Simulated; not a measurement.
# O6Tl6F2C2, a composed functional: a self-consistent calculation at fixed positions

Program: an electronic-structure code (development build), plane waves with its own PAW datasets. The cell is disordered. It was generated, and needn't be a real material.

## Input

Lengths are in Å, energies in eV and positions fractional. Keys for the starting density, mixing and convergence are left out.

```yaml
crystal:
  lattice:
    - [6.824383, 1.037372, -0.628188]
    - [0.340137, 6.79809, 0.153568]
    - [1.025009, 0.290916, 7.059974]
  atoms:
    - { symbol: O, position: [0.040764, 0.022598, 0.847253] }
    - { symbol: O, position: [0.846324, 0.597496, 0.021314] }
    - { symbol: O, position: [0.734522, 0.601532, 0.61018] }
    - { symbol: O, position: [0.790982, 0.255199, 0.972737] }
    - { symbol: O, position: [0.512314, 0.326911, 0.568118] }
    - { symbol: O, position: [0.171755, 0.479525, 0.58858] }
    - { symbol: Tl, position: [0.16344, 0.885086, 0.202621] }
    - { symbol: Tl, position: [0.400432, 0.598461, 0.84936] }
    - { symbol: Tl, position: [0.271957, 0.350533, 0.228353] }
    - { symbol: Tl, position: [0.660575, 0.960152, 0.787478] }
    - { symbol: F, position: [0.293788, 0.132844, 0.916924] }
    - { symbol: F, position: [0.837613, 0.588946, 0.321043] }
    - { symbol: C, position: [0.448434, 0.724455, 0.468349] }
    - { symbol: C, position: [0.109275, 0.818124, 0.603346] }
    - { symbol: Tl, position: [0.666992, 0.979431, 0.254177] }
    - { symbol: Tl, position: [0.921786, 0.225125, 0.510843] }
kpoints:
  mp_grid: { grid: [3, 3, 3], shift: [0.5, 0.0, 0.5] }
magnetization:
  spin_polarized: false
scf:
  occupations: { method: fermi_dirac }
  lower_state_search: "off"
hamiltonian:
  pseudopotentials: { kind: paw }
  xc:
    exchange: { pbe: { weight: 1.0, kappa: 0.749, mu: 0.2766 } }
    correlation: { pbe: { weight: 1.0, beta: 0.0698 } }
basis:
  ecutwfc: 420
```

## Result

- Free energy: -74716.5547 eV per cell, -4669.7847 eV per atom (its zero depends on the PAW datasets)
- Energy extrapolated to zero smearing: -74716.3275 eV per cell
- Valence electrons: 136
- k-points at the start of the run: 14
- Spin: not polarised

Electrons near each atom are the smooth valence density's integral over a sphere (radii in Å: O 0.95, Tl 1.40, F 0.96, C 1.06). The spheres may overlap, only waves up to 11 Å⁻¹ are summed, and the values aren't ionic charges.

| Atom | Electrons |
|---|---|
| O 1 | 5.23 |
| O 2 | 5.17 |
| O 3 | 5.23 |
| O 4 | 5.20 |
| O 5 | 5.25 |
| O 6 | 5.24 |
| Tl 7 | 11.12 |
| Tl 8 | 11.10 |
| Tl 9 | 11.11 |
| Tl 10 | 11.08 |
| F 11 | 6.56 |
| F 12 | 6.50 |
| C 13 | 2.94 |
| C 14 | 2.94 |
| Tl 15 | 11.11 |
| Tl 16 | 11.09 |

Long-wave Fourier components of the smooth valence density, as its integral over the cell times exp(-iG·r), in electrons:

| h k l | d, Å | Re | Im |
|---|---|---|---|
| 0 0 1 | 7.115 | -0.68 | 0.51 |
| 1 0 0 | 6.789 | 1.28 | 3.01 |
| 0 1 0 | 6.663 | 3.70 | -2.48 |
| 1 1 0 | 5.295 | -0.06 | 2.69 |
| 1 0 1 | 5.026 | -8.86 | -15.7 |
| 0 1 1 | 5.016 | 11.2 | 1.36 |
| 1 0 -1 | 4.805 | -0.48 | 1.60 |
| 0 1 -1 | 4.724 | 11.2 | 4.96 |
| 1 1 1 | 4.427 | 2.43 | 12.3 |
| 1 -1 0 | 4.353 | 6.07 | 10.1 |
| 1 1 -1 | 4.089 | -4.00 | -11.3 |
| 1 -1 -1 | 3.731 | 13.5 | -10.1 |
| 1 -1 1 | 3.696 | -6.92 | -3.58 |
| 0 0 2 | 3.558 | -8.11 | 4.60 |

This state isn't known to be the ground state.
